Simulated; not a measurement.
# K2OsBr6, r2SCAN with spin-orbit coupling: a self-consistent calculation at fixed positions

Program: an electronic-structure code (development build), plane waves with its own PAW datasets. The cell matches entry 1011312 of the Crystallography Open Database, at 1.049 times its volume per atom.

## Input

Lengths are in Å, energies in eV and positions fractional. Keys for the starting density, mixing and convergence are left out.

```yaml
crystal:
  lattice:
    - [0.0, 5.232189, 5.232189]
    - [5.232189, 0.0, 5.232189]
    - [5.232189, 5.232189, 0.0]
  atoms:
    - { symbol: K, position: [0.25, 0.25, 0.25] }
    - { symbol: K, position: [0.75, 0.75, 0.75] }
    - { symbol: Os, position: [0.0, 0.0, 0.0] }
    - { symbol: Br, position: [0.756, 0.244, 0.244] }
    - { symbol: Br, position: [0.244, 0.756, 0.244] }
    - { symbol: Br, position: [0.244, 0.756, 0.756] }
    - { symbol: Br, position: [0.756, 0.244, 0.756] }
    - { symbol: Br, position: [0.244, 0.244, 0.756] }
    - { symbol: Br, position: [0.756, 0.756, 0.244] }
kpoints:
  mp_grid: { grid: [3, 3, 3], shift: [0.0, 0.0, 0.0] }
magnetization:
  noncollinear: true
  spin_orbit: true
scf:
  occupations: { method: cold, width: 0.0721 }
hamiltonian:
  pseudopotentials: { kind: paw_fr }
  xc: r2scan
basis:
  ecutwfc: 500
```

## Result

- Free energy: -31202.7522 eV per cell, -3466.9725 eV per atom (its zero depends on the PAW datasets)
- Energy extrapolated to zero smearing: -31202.7542 eV per cell
- Valence electrons: 76
- k-points at the start of the run: 4
- Spin: spinor wavefunctions, with every site's spin moment under 0.01 μB

Electrons near each atom are the smooth valence density's integral over a sphere (radii in Å: K 1.40, Os 1.40, Br 1.40). The spheres may overlap, only waves up to 11 Å⁻¹ are summed, and the values aren't ionic charges.

| Atom | Electrons |
|---|---|
| K 1 | 7.78 |
| K 2 | 7.78 |
| Os 3 | 14.52 |
| Br 4 | 6.09 |
| Br 5 | 6.09 |
| Br 6 | 6.09 |
| Br 7 | 6.09 |
| Br 8 | 6.09 |
| Br 9 | 6.09 |

Long-wave Fourier components of the smooth valence density, as its integral over the cell times exp(-iG·r), in electrons:

| h k l | d, Å | Re | Im |
|---|---|---|---|
| 0 0 1 | 6.042 | 14.9 | 0.00 |
| 0 1 0 | 6.042 | 14.9 | 0.00 |
| 1 0 0 | 6.042 | 14.9 | 0.00 |
| 1 1 1 | 6.042 | 14.9 | 0.00 |
| 0 1 1 | 5.232 | 9.36 | 0.00 |
| 1 0 1 | 5.232 | 9.36 | 0.00 |
| 1 1 0 | 5.232 | 9.36 | 0.00 |
| 0 1 -1 | 3.700 | 14.5 | 0.00 |
| 1 0 -1 | 3.700 | 14.5 | 0.00 |
| 1 1 2 | 3.700 | 14.5 | 0.00 |
| 1 2 1 | 3.700 | 14.5 | 0.00 |
| 1 -1 0 | 3.700 | 14.5 | 0.00 |
| 2 1 1 | 3.700 | 14.5 | 0.00 |
| 0 1 2 | 3.155 | 9.19 | 0.00 |

A later search on this cell and these settings reached a state 26 meV per atom lower, so the state above isn't the ground state.
